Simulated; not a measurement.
# K2Zn2Ge2AuSc, PBE: a self-consistent calculation at fixed positions

Program: an electronic-structure code (development build), plane waves with its own PAW datasets. The cell is a stack of two films. It was generated, and needn't be a real material.

## Input

Lengths are in Å, energies in eV and positions fractional. Keys for the starting density, mixing and convergence are left out.

```yaml
crystal:
  lattice:
    - [3.989619, -0.04759, 0.057079]
    - [-1.16397, 3.788883, 0.04765]
    - [0.225817, 0.272393, 15.380227]
  atoms:
    - { symbol: K, position: [0.462036, 0.266842, 0.099153] }
    - { symbol: K, position: [0.45577, 0.268697, 0.482248] }
    - { symbol: Zn, position: [0.805301, 0.944291, 0.680259] }
    - { symbol: Zn, position: [0.130837, 0.601212, 0.292606] }
    - { symbol: Ge, position: [0.787806, 0.929589, 0.289047] }
    - { symbol: Ge, position: [0.123201, 0.601814, 0.677132] }
    - { symbol: Au, position: [0.217566, 0.366105, 0.913591] }
    - { symbol: Sc, position: [0.725249, 0.86579, 0.8242] }
kpoints:
  mp_grid: { grid: [5, 5, 2], shift: [0.5, 0.0, 0.0] }
magnetization:
  spin_polarized: true
scf:
  occupations: { method: fermi_dirac }
hamiltonian:
  pseudopotentials: { kind: paw }
  xc: pbe
basis:
  ecutwfc: 420
```

## Result

- Free energy: -33587.3836 eV per cell, -4198.4229 eV per atom (its zero depends on the PAW datasets)
- Energy extrapolated to zero smearing: -33587.3079 eV per cell
- Valence electrons: 100
- k-points at the start of the run: 26
- Spin: collinear, with every site's spin moment under 0.01 μB

Electrons near each atom are the smooth valence density's integral over a sphere (radii in Å: K 1.40, Zn 1.40, Ge 1.40, Au 1.40, Sc 1.40). The spheres may overlap, only waves up to 11 Å⁻¹ are summed, and the values aren't ionic charges.

| Atom | Electrons |
|---|---|
| K 1 | 7.83 |
| K 2 | 7.81 |
| Zn 3 | 11.75 |
| Zn 4 | 11.41 |
| Ge 5 | 12.97 |
| Ge 6 | 13.04 |
| Au 7 | 17.81 |
| Sc 8 | 9.57 |

Long-wave Fourier components of the smooth valence density, as its integral over the cell times exp(-iG·r), in electrons:

| h k l | d, Å | Re | Im |
|---|---|---|---|
| 0 0 1 | 15.368 | 1.61 | 11.4 |
| 0 0 2 | 7.684 | -23.9 | 10.6 |
| 0 0 3 | 5.123 | 19.6 | 16.8 |
| 0 0 4 | 3.842 | -3.33 | 6.00 |
| 1 0 0 | 3.798 | 10.1 | -4.44 |
| 0 1 0 | 3.773 | -3.29 | 3.29 |
| 1 0 1 | 3.720 | -2.28 | -3.29 |
| 0 1 1 | 3.694 | -8.27 | -14.1 |
| 1 0 -1 | 3.655 | -6.15 | -14.4 |
| 0 1 -1 | 3.635 | -3.12 | -9.95 |
| 1 0 2 | 3.457 | -14.9 | -14.9 |
| 0 1 2 | 3.435 | -7.23 | -31.9 |
| 1 0 -2 | 3.354 | -23.0 | -17.4 |
| 0 1 -2 | 3.341 | -12.7 | -26.1 |

This state isn't known to be the ground state.
